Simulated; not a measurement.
# TiRu, a composed functional +U: a self-consistent calculation at fixed positions

Program: an electronic-structure code (development build), plane waves with its own PAW datasets. The cell is a crystal's, with a point defect. It was generated, and needn't be a real material.

## Input

Lengths are in Å, energies in eV and positions fractional. Keys for the starting density, mixing and convergence are left out.

```yaml
crystal:
  lattice:
    - [3.139035, 0.022451, -0.00498]
    - [0.022451, 3.127029, 0.014509]
    - [-0.00498, 0.014509, 3.133029]
  atoms:
    - { symbol: Ti, position: [0.047352, 0.955922, 0.053578] }
    - { symbol: Ru, position: [0.429572, 0.456564, 0.562892] }
kpoints:
  mp_grid: { grid: [6, 6, 6], shift: [0.0, 0.5, 0.0] }
magnetization:
  spin_polarized: false
scf:
  occupations: { method: fermi_dirac }
  lower_state_search: "off"
hamiltonian:
  pseudopotentials: { kind: paw }
  xc: { exchange: { pbe: 0.36, rpbe: 0.64 }, correlation: pbe }
  hubbard:
    projectors: all-electron-ortho-atomic
    sites:
      - { species: Ru, l: d, u_eff: 1.57 }
      - { species: Ti, l: d, u_eff: 6.7 }
basis:
  ecutwfc: 420
```

## Result

- Free energy: -8379.1667 eV per cell, -4189.5833 eV per atom (its zero depends on the PAW datasets)
- Energy extrapolated to zero smearing: -8379.1544 eV per cell
- Valence electrons: 28
- k-points at the start of the run: 108
- Spin: not polarised

Electrons near each atom are the smooth valence density's integral over a sphere (radii in Å: Ti 1.40, Ru 1.40). The spheres may overlap, only waves up to 11 Å⁻¹ are summed, and the values aren't ionic charges.

| Atom | Electrons |
|---|---|
| Ti 1 | 11.04 |
| Ru 2 | 15.41 |

Eigenvalues of the Hubbard occupation matrices (for one spin):

- Ti 1 3d: 0.14 0.15 0.26 0.28 0.42
- Ru 2 4d: 0.66 0.70 0.82 0.82 0.83

Long-wave Fourier components of the smooth valence density, as its integral over the cell times exp(-iG·r), in electrons:

| h k l | d, Å | Re | Im |
|---|---|---|---|
| 1 0 0 | 3.139 | -2.00 | -6.61 |
| 0 0 1 | 3.133 | -2.35 | 1.46 |
| 0 1 0 | 3.127 | -2.60 | -0.69 |
| 1 1 0 | 2.231 | 10.6 | 4.37 |
| 0 1 1 | 2.224 | 12.1 | -1.15 |
| 1 0 -1 | 2.221 | 9.91 | 5.27 |
| 1 0 1 | 2.214 | 11.1 | -2.86 |
| 0 1 -1 | 2.203 | 9.57 | 7.18 |
| 1 -1 0 | 2.199 | 11.0 | -1.75 |
| 1 1 1 | 1.821 | -0.63 | -2.99 |
| 1 1 -1 | 1.814 | 1.84 | -2.98 |
| 1 -1 -1 | 1.808 | 0.03 | -3.52 |
| 1 -1 1 | 1.793 | -2.03 | -2.19 |
| 2 0 0 | 1.569 | 4.93 | 0.85 |

This state isn't known to be the ground state.
